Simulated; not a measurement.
# Co2Nb2Sn3MnRh2, a composed functional: a self-consistent calculation at fixed positions

Program: an electronic-structure code (development build), plane waves with its own PAW datasets. The cell is a stack of two films. It was generated, and needn't be a real material.

## Input

Lengths are in Å, energies in eV and positions fractional. Keys for the starting density, mixing and convergence are left out.

```yaml
crystal:
  lattice:
    - [4.261542, -0.00127, -0.009482]
    - [2.129671, 3.68959, 0.00147]
    - [-0.024276, 0.018362, 10.957087]
  atoms:
    - { symbol: Co, position: [0.251662, 0.401097, 0.218874] }
    - { symbol: Co, position: [0.597429, 0.746284, 0.515921] }
    - { symbol: Nb, position: [0.567331, 0.735774, 0.075657] }
    - { symbol: Nb, position: [0.917601, 0.076683, 0.363398] }
    - { symbol: Sn, position: [0.925923, 0.029869, 0.146642] }
    - { symbol: Sn, position: [0.236344, 0.400281, 0.448329] }
    - { symbol: Mn, position: [0.644998, 0.201297, 0.918421] }
    - { symbol: Rh, position: [0.67093, 0.183295, 0.679541] }
    - { symbol: Rh, position: [0.326031, 0.841356, 0.837533] }
    - { symbol: Sn, position: [0.009299, 0.497151, 0.761878] }
kpoints:
  mp_grid: { grid: [5, 5, 2], shift: [0.5, 0.0, 0.0] }
magnetization:
  spin_polarized: false
scf:
  occupations: { method: fermi_dirac }
  lower_state_search: "off"
hamiltonian:
  pseudopotentials: { kind: paw }
  xc:
    exchange: { pbe: { weight: 1.0, kappa: 0.557, mu: 0.1531 } }
    correlation: pbe
basis:
  ecutwfc: 420
```

## Result

- Free energy: -53664.2442 eV per cell, -5366.4244 eV per atom (its zero depends on the PAW datasets)
- Energy extrapolated to zero smearing: -53664.0241 eV per cell
- Valence electrons: 151
- k-points at the start of the run: 26
- Spin: not polarised

Electrons near each atom are the smooth valence density's integral over a sphere (radii in Å: Co 1.39, Nb 1.40, Sn 1.40, Mn 1.40, Rh 1.40). The spheres may overlap, only waves up to 11 Å⁻¹ are summed, and the values aren't ionic charges.

| Atom | Electrons |
|---|---|
| Co 1 | 16.85 |
| Co 2 | 16.60 |
| Nb 3 | 11.45 |
| Nb 4 | 11.51 |
| Sn 5 | 13.12 |
| Sn 6 | 12.82 |
| Mn 7 | 14.57 |
| Rh 8 | 16.27 |
| Rh 9 | 16.44 |
| Sn 10 | 12.60 |

Long-wave Fourier components of the smooth valence density, as its integral over the cell times exp(-iG·r), in electrons:

| h k l | d, Å | Re | Im |
|---|---|---|---|
| 0 0 1 | 10.957 | 0.24 | 4.75 |
| 0 0 2 | 5.479 | -8.96 | 3.53 |
| 1 0 0 | 3.691 | -11.7 | 4.84 |
| 0 1 0 | 3.690 | 2.46 | -9.39 |
| 1 1 0 | 3.689 | 3.71 | 11.2 |
| 0 0 3 | 3.652 | -28.8 | -7.98 |
| 1 0 -1 | 3.504 | 12.1 | 12.6 |
| 0 1 1 | 3.501 | 4.57 | 2.44 |
| 1 1 -1 | 3.499 | 6.12 | -2.54 |
| 1 1 1 | 3.494 | 22.9 | 2.83 |
| 0 1 -1 | 3.494 | 13.7 | -4.53 |
| 1 0 1 | 3.492 | -15.0 | -15.0 |
| 1 0 -2 | 3.069 | -35.1 | 13.9 |
| 0 1 2 | 3.065 | 7.49 | 19.3 |

This state isn't known to be the ground state.
